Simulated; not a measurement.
# O8Mo2Cd2, r2SCAN: a self-consistent calculation at fixed positions

Program: an electronic-structure code (development build), plane waves with its own PAW datasets. The cell is a known structure type with other elements put in, at an estimated volume. It was generated, and needn't be a real material.

## Input

Lengths are in Å, energies in eV and positions fractional. Keys for the starting density, mixing and convergence are left out.

```yaml
crystal:
  lattice:
    - [0.0, 5.98955301, 0.0]
    - [5.5800273, -2.99477601, 0.0]
    - [1.93210808, 0.0, -4.71799757]
  atoms:
    - { symbol: O, position: [0.1888, 0.1964, 0.968] }
    - { symbol: O, position: [0.9924, 0.8036, 0.532] }
    - { symbol: O, position: [0.8112, 0.8036, 0.032] }
    - { symbol: O, position: [0.0076, 0.1964, 0.468] }
    - { symbol: O, position: [0.4782, 0.2282, 0.5312] }
    - { symbol: O, position: [0.25, 0.7718, 0.9688] }
    - { symbol: O, position: [0.5218, 0.7718, 0.4688] }
    - { symbol: O, position: [0.75, 0.2282, 0.0312] }
    - { symbol: Mo, position: [0.18801, 0.0, 0.75] }
    - { symbol: Mo, position: [0.81199, 0.0, 0.25] }
    - { symbol: Cd, position: [0.5, 0.5, 0.0] }
    - { symbol: Cd, position: [0.0, 0.5, 0.5] }
kpoints:
  mp_grid: { grid: [4, 4, 4], shift: [0.0, 0.0, 0.0] }
magnetization:
  spin_polarized: false
scf:
  occupations: { method: fermi_dirac }
  lower_state_search: "off"
hamiltonian:
  pseudopotentials: { kind: paw }
  xc: r2scan
basis:
  ecutwfc: 500
```

## Result

- Free energy: -31021.4056 eV per cell, -2585.1171 eV per atom (its zero depends on the PAW datasets)
- Energy extrapolated to zero smearing: -31021.4056 eV per cell
- Valence electrons: 116
- k-points at the start of the run: 24
- Spin: not polarised

Electrons near each atom are the smooth valence density's integral over a sphere (radii in Å: O 0.95, Mo 1.40, Cd 1.40). The spheres may overlap, only waves up to 11 Å⁻¹ are summed, and the values aren't ionic charges.

| Atom | Electrons |
|---|---|
| O 1 | 5.81 |
| O 2 | 5.81 |
| O 3 | 5.81 |
| O 4 | 5.81 |
| O 5 | 5.78 |
| O 6 | 5.78 |
| O 7 | 5.78 |
| O 8 | 5.78 |
| Mo 9 | 14.25 |
| Mo 10 | 14.25 |
| Cd 11 | 18.79 |
| Cd 12 | 18.79 |

Long-wave Fourier components of the smooth valence density, as the integral over the cell of the density times exp(-iG·r), in electrons:

| h k l | d, Å | Re | Im |
|---|---|---|---|
| 1 -1 0 | 5.181 | 12.5 | 0.00 |
| 1 0 0 | 5.181 | 12.5 | 0.00 |
| 0 1 0 | 5.164 | -2.06 | 0.00 |
| 1 0 1 | 3.874 | -6.05 | 0.00 |
| 1 -1 -1 | 3.874 | 6.05 | 0.00 |
| 1 -1 1 | 3.199 | 42.9 | 0.00 |
| 1 0 -1 | 3.199 | -42.9 | 0.00 |
| 1 1 1 | 3.008 | 40.7 | 0.00 |
| 1 -2 -1 | 3.008 | -40.7 | 0.00 |
| 2 -1 0 | 2.995 | -32.5 | 0.00 |
| 1 1 0 | 2.985 | 7.72 | 0.00 |
| 1 -2 0 | 2.985 | 7.72 | 0.00 |
| 2 -2 0 | 2.591 | 17.0 | 0.00 |
| 2 0 0 | 2.591 | 17.0 | 0.00 |

This state isn't known to be the ground state.
